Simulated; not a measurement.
# Pr2S6Yb, r2SCAN: a self-consistent calculation at fixed positions

Program: an electronic-structure code (development build), plane waves with its own PAW datasets. The cell is a crystal's, with a point defect. It was generated, and needn't be a real material.

## Input

Lengths are in Å, energies in eV and positions fractional. Keys for the starting density, mixing and convergence are left out.

```yaml
crystal:
  lattice:
    - [3.90995, 0.008011, -0.039284]
    - [1.941953, -6.294279, -0.071456]
    - [0.096547, -0.078342, -9.241724]
  atoms:
    - { symbol: Pr, position: [0.73153, 0.486003, 0.739234] }
    - { symbol: Pr, position: [0.240835, 0.496815, 0.241178] }
    - { symbol: S, position: [0.378811, 0.281178, 0.949587] }
    - { symbol: S, position: [0.597467, 0.742002, 0.445365] }
    - { symbol: S, position: [0.662857, 0.707762, 0.07268] }
    - { symbol: S, position: [0.358387, 0.293213, 0.563853] }
    - { symbol: Yb, position: [0.007237, 0.001665, 0.988622] }
    - { symbol: S, position: [0.096083, 0.819456, 0.758788] }
    - { symbol: S, position: [0.91963, 0.169675, 0.241679] }
kpoints:
  mp_grid: { grid: [5, 3, 2], shift: [0.0, 0.5, 0.5] }
magnetization:
  spin_polarized: false
scf:
  occupations: { method: fermi_dirac }
  lower_state_search: standard
hamiltonian:
  pseudopotentials: { kind: paw }
  xc: r2scan
basis:
  ecutwfc: 500
```

## Result

- Free energy: -33149.5323 eV per cell, -3683.2814 eV per atom (its zero depends on the PAW datasets)
- Energy extrapolated to zero smearing: -33149.2309 eV per cell
- Valence electrons: 86
- k-points at the start of the run: 15
- Spin: not polarised

Electrons near each atom are the smooth valence density's integral over a sphere (radii in Å: Pr 1.40, S 1.32, Yb 1.40). The spheres may overlap, only waves up to 11 Å⁻¹ are summed, and the values aren't ionic charges.

| Atom | Electrons |
|---|---|
| Pr 1 | 10.25 |
| Pr 2 | 10.24 |
| S 3 | 5.40 |
| S 4 | 4.98 |
| S 5 | 5.35 |
| S 6 | 5.13 |
| Yb 7 | 22.16 |
| S 8 | 5.32 |
| S 9 | 5.26 |

Long-wave Fourier components of the smooth valence density, as its integral over the cell times exp(-iG·r), in electrons:

| h k l | d, Å | Re | Im |
|---|---|---|---|
| 0 0 1 | 9.239 | 23.0 | 1.19 |
| 0 1 0 | 6.298 | 1.74 | -1.09 |
| 0 1 1 | 5.245 | 19.3 | 0.35 |
| 0 1 -1 | 5.164 | 21.2 | -1.77 |
| 0 0 2 | 4.620 | 6.48 | -0.54 |
| 0 1 2 | 3.755 | 26.4 | 5.41 |
| 1 0 0 | 3.738 | 14.3 | -1.31 |
| 1 1 0 | 3.729 | 17.0 | -0.62 |
| 0 1 -2 | 3.696 | 27.7 | -5.20 |
| 1 1 1 | 3.488 | 23.1 | 3.98 |
| 1 0 1 | 3.483 | 12.6 | -0.70 |
| 1 0 -1 | 3.448 | 24.4 | -0.72 |
| 1 1 -1 | 3.429 | 11.7 | -3.00 |
| 0 2 0 | 3.149 | 14.9 | 1.51 |

This state isn't known to be the ground state.
